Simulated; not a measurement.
# Cl12Ru4, PBE: a self-consistent calculation at fixed positions

Program: an electronic-structure code (development build), plane waves with its own PAW datasets. The cell is a crystal's, with a point defect. It was generated, and needn't be a real material.

## Input

Lengths are in Å, energies in eV and positions fractional. Keys for the starting density, mixing and convergence are left out.

```yaml
crystal:
  lattice:
    - [10.170109, 0.340712, -0.088142]
    - [0.181501, 5.662427, 0.066497]
    - [-0.050889, 0.07207, 6.032766]
  atoms:
    - { symbol: Cl, position: [0.600445, 0.240564, 0.593751] }
    - { symbol: Cl, position: [0.901852, 0.254722, 0.602661] }
    - { symbol: Cl, position: [0.097944, 0.750158, 0.398601] }
    - { symbol: Cl, position: [0.399816, 0.75252, 0.408121] }
    - { symbol: Cl, position: [0.256089, 0.01616, 0.254595] }
    - { symbol: Ru, position: [0.24845, 0.481885, 0.255904] }
    - { symbol: Ru, position: [0.751565, 0.985093, 0.745285] }
    - { symbol: Ru, position: [0.751391, 0.525534, 0.73809] }
    - { symbol: Cl, position: [0.415451, 0.246426, 0.103898] }
    - { symbol: Cl, position: [0.089384, 0.251797, 0.104312] }
    - { symbol: Cl, position: [0.912749, 0.743471, 0.897552] }
    - { symbol: Ru, position: [0.593801, 0.743303, 0.903201] }
    - { symbol: Cl, position: [0.25604, 0.248343, 0.564855] }
    - { symbol: Cl, position: [0.752296, 0.750266, 0.426602] }
    - { symbol: Cl, position: [0.255359, 0.750284, 0.956406] }
    - { symbol: Cl, position: [0.751522, 0.241854, 0.047831] }
kpoints:
  mp_grid: { grid: [2, 3, 3], shift: [0.0, 0.5, 0.5] }
magnetization:
  spin_polarized: false
scf:
  occupations: { method: fermi_dirac }
  lower_state_search: "off"
hamiltonian:
  pseudopotentials: { kind: paw }
  xc: pbe
basis:
  ecutwfc: 420
```

## Result

- Free energy: -36464.7481 eV per cell, -2279.0468 eV per atom (its zero depends on the PAW datasets)
- Energy extrapolated to zero smearing: -36464.4324 eV per cell
- Valence electrons: 148
- k-points at the start of the run: 10
- Spin: not polarised

Electrons near each atom are the smooth valence density's integral over a sphere (radii in Å: Cl 1.28, Ru 1.40). The spheres may overlap, only waves up to 11 Å⁻¹ are summed, and the values aren't ionic charges.

| Atom | Electrons |
|---|---|
| Cl 1 | 6.33 |
| Cl 2 | 6.33 |
| Cl 3 | 6.26 |
| Cl 4 | 6.22 |
| Cl 5 | 6.41 |
| Ru 6 | 15.45 |
| Ru 7 | 15.64 |
| Ru 8 | 15.65 |
| Cl 9 | 6.28 |
| Cl 10 | 6.23 |
| Cl 11 | 6.34 |
| Ru 12 | 15.07 |
| Cl 13 | 6.28 |
| Cl 14 | 6.31 |
| Cl 15 | 6.23 |
| Cl 16 | 6.25 |

Long-wave Fourier components of the smooth valence density, as the integral over the cell of the density times exp(-iG·r), in electrons:

| h k l | d, Å | Re | Im |
|---|---|---|---|
| 1 0 0 | 10.153 | -7.07 | 13.7 |
| 0 0 1 | 6.031 | 4.60 | 12.1 |
| 0 1 0 | 5.652 | -7.98 | 9.11 |
| 1 0 -1 | 5.227 | 48.9 | 6.54 |
| 1 0 1 | 5.144 | -58.9 | -0.15 |
| 1 1 0 | 5.082 | -9.10 | 1.82 |
| 2 0 0 | 5.076 | -46.9 | -5.87 |
| 1 -1 0 | 4.806 | 7.69 | 13.5 |
| 0 1 1 | 4.175 | -7.93 | 13.0 |
| 0 1 -1 | 4.074 | 8.40 | -0.96 |
| 2 0 -1 | 3.919 | 2.06 | 0.03 |
| 1 1 1 | 3.911 | 8.90 | -7.93 |
| 2 1 0 | 3.907 | 13.1 | 1.64 |
| 1 1 -1 | 3.862 | -12.7 | -1.94 |

This state isn't known to be the ground state.
